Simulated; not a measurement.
# HgY, r2SCAN: a self-consistent calculation at fixed positions

Program: an electronic-structure code (development build), plane waves with its own PAW datasets. The cell is a known structure type with other elements put in, then strained and with its atoms displaced. It was generated, and needn't be a real material.

## Input

Lengths are in Å, energies in eV and positions fractional. Keys for the starting density, mixing and convergence are left out.

```yaml
crystal:
  lattice:
    - [3.844736, 0.004871, 0.001968]
    - [0.004871, 3.863642, -0.005931]
    - [0.001968, -0.005931, 3.836457]
  atoms:
    - { symbol: Hg, position: [0.03044, 0.958403, 0.003721] }
    - { symbol: "Y", position: [0.516544, 0.489901, 0.45972] }
kpoints:
  mp_grid: { grid: [5, 5, 5], shift: [0.5, 0.5, 0.5] }
magnetization:
  spin_polarized: false
scf:
  occupations: { method: fermi_dirac, width: 0.0507 }
  lower_state_search: "off"
hamiltonian:
  pseudopotentials: { kind: paw }
  xc: r2scan
basis:
  ecutwfc: 500
```

## Result

- Free energy: -17688.6153 eV per cell, -8844.3076 eV per atom (its zero depends on the PAW datasets)
- Energy extrapolated to zero smearing: -17688.6081 eV per cell
- Valence electrons: 31
- k-points at the start of the run: 63
- Spin: not polarised

Electrons near each atom are the smooth valence density's integral over a sphere (radii in Å: Hg 1.40, Y 1.40). The spheres may overlap, only waves up to 11 Å⁻¹ are summed, and the values aren't ionic charges.

| Atom | Electrons |
|---|---|
| Hg 1 | 18.64 |
| Y 2 | 8.67 |

Long-wave Fourier components of the smooth valence density, as its integral over the cell times exp(-iG·r), in electrons:

| h k l | d, Å | Re | Im |
|---|---|---|---|
| 0 1 0 | 3.864 | 7.85 | 3.46 |
| 1 0 0 | 3.845 | 8.10 | -2.16 |
| 0 0 1 | 3.836 | 8.54 | -2.01 |
| 1 1 0 | 2.729 | 16.0 | 0.62 |
| 0 1 -1 | 2.727 | 15.5 | 2.36 |
| 1 -1 0 | 2.722 | 14.8 | -5.76 |
| 0 1 1 | 2.718 | 15.4 | 4.11 |
| 1 0 1 | 2.717 | 15.6 | -1.76 |
| 1 0 -1 | 2.714 | 15.5 | -3.49 |
| 1 1 -1 | 2.225 | 5.53 | 1.87 |
| 1 -1 1 | 2.223 | 4.42 | -4.41 |
| 1 1 1 | 2.222 | 5.48 | -0.33 |
| 1 -1 -1 | 2.217 | 4.89 | -2.27 |
| 0 2 0 | 1.932 | 8.94 | 3.98 |

This state isn't known to be the ground state.
